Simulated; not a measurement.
# SrAs2Cu4, r2SCAN: a self-consistent calculation at fixed positions

Program: an electronic-structure code (development build), plane waves with its own PAW datasets. The cell is strained, with displaced atoms. It was generated, and needn't be a real material.

## Input

Lengths are in Å, energies in eV and positions fractional. Keys for the starting density, mixing and convergence are left out.

```yaml
crystal:
  lattice:
    - [2.203594, 3.698026, 0.005373]
    - [-2.15786, 3.671621, 0.046847]
    - [-0.092385, -2.400473, 8.003842]
  atoms:
    - { symbol: Sr, position: [0.97778, 0.02083, 0.992319] }
    - { symbol: As, position: [0.250997, 0.228585, 0.746649] }
    - { symbol: As, position: [0.751469, 0.769421, 0.257213] }
    - { symbol: Cu, position: [0.13947, 0.126516, 0.426513] }
    - { symbol: Cu, position: [0.836833, 0.894923, 0.575551] }
    - { symbol: Cu, position: [0.470178, 0.418145, 0.328033] }
    - { symbol: Cu, position: [0.588025, 0.554387, 0.67971] }
kpoints:
  mp_grid: { grid: [5, 5, 3], shift: [0.5, 0.0, 0.5] }
magnetization:
  spin_polarized: false
scf:
  occupations: { method: fermi_dirac }
  lower_state_search: "off"
hamiltonian:
  pseudopotentials: { kind: paw }
  xc: r2scan
basis:
  ecutwfc: 500
```

## Result

- Free energy: -39811.6850 eV per cell, -5687.3836 eV per atom (its zero depends on the PAW datasets)
- Energy extrapolated to zero smearing: -39811.6697 eV per cell
- Valence electrons: 116
- k-points at the start of the run: 38
- Spin: not polarised

Electrons near each atom are the smooth valence density's integral over a sphere (radii in Å: Sr 1.40, As 1.40, Cu 1.40). The spheres may overlap, only waves up to 11 Å⁻¹ are summed, and the values aren't ionic charges.

| Atom | Electrons |
|---|---|
| Sr 1 | 8.04 |
| As 2 | 14.20 |
| As 3 | 14.15 |
| Cu 4 | 18.50 |
| Cu 5 | 18.50 |
| Cu 6 | 18.55 |
| Cu 7 | 18.57 |

Long-wave Fourier components of the smooth valence density, as its integral over the cell times exp(-iG·r), in electrons:

| h k l | d, Å | Re | Im |
|---|---|---|---|
| 0 0 1 | 8.020 | -41.1 | 1.04 |
| 0 0 2 | 4.010 | -17.7 | 1.87 |
| 1 0 0 | 3.723 | -4.99 | 7.57 |
| 0 1 0 | 3.702 | 3.51 | -4.83 |
| 1 1 -1 | 3.634 | -9.38 | 2.16 |
| 1 0 -1 | 3.610 | 1.35 | -3.66 |
| 0 1 -1 | 3.541 | -4.00 | 2.00 |
| 1 1 0 | 3.537 | 1.71 | -2.04 |
| 0 1 1 | 3.206 | -2.06 | 1.69 |
| 1 0 1 | 3.183 | 2.10 | -1.91 |
| 1 1 -2 | 3.122 | 4.47 | -0.70 |
| 1 0 -2 | 2.983 | 4.43 | -1.60 |
| 1 1 1 | 2.946 | 6.82 | -0.94 |
| 0 1 -2 | 2.916 | 6.36 | -0.09 |

This state isn't known to be the ground state.
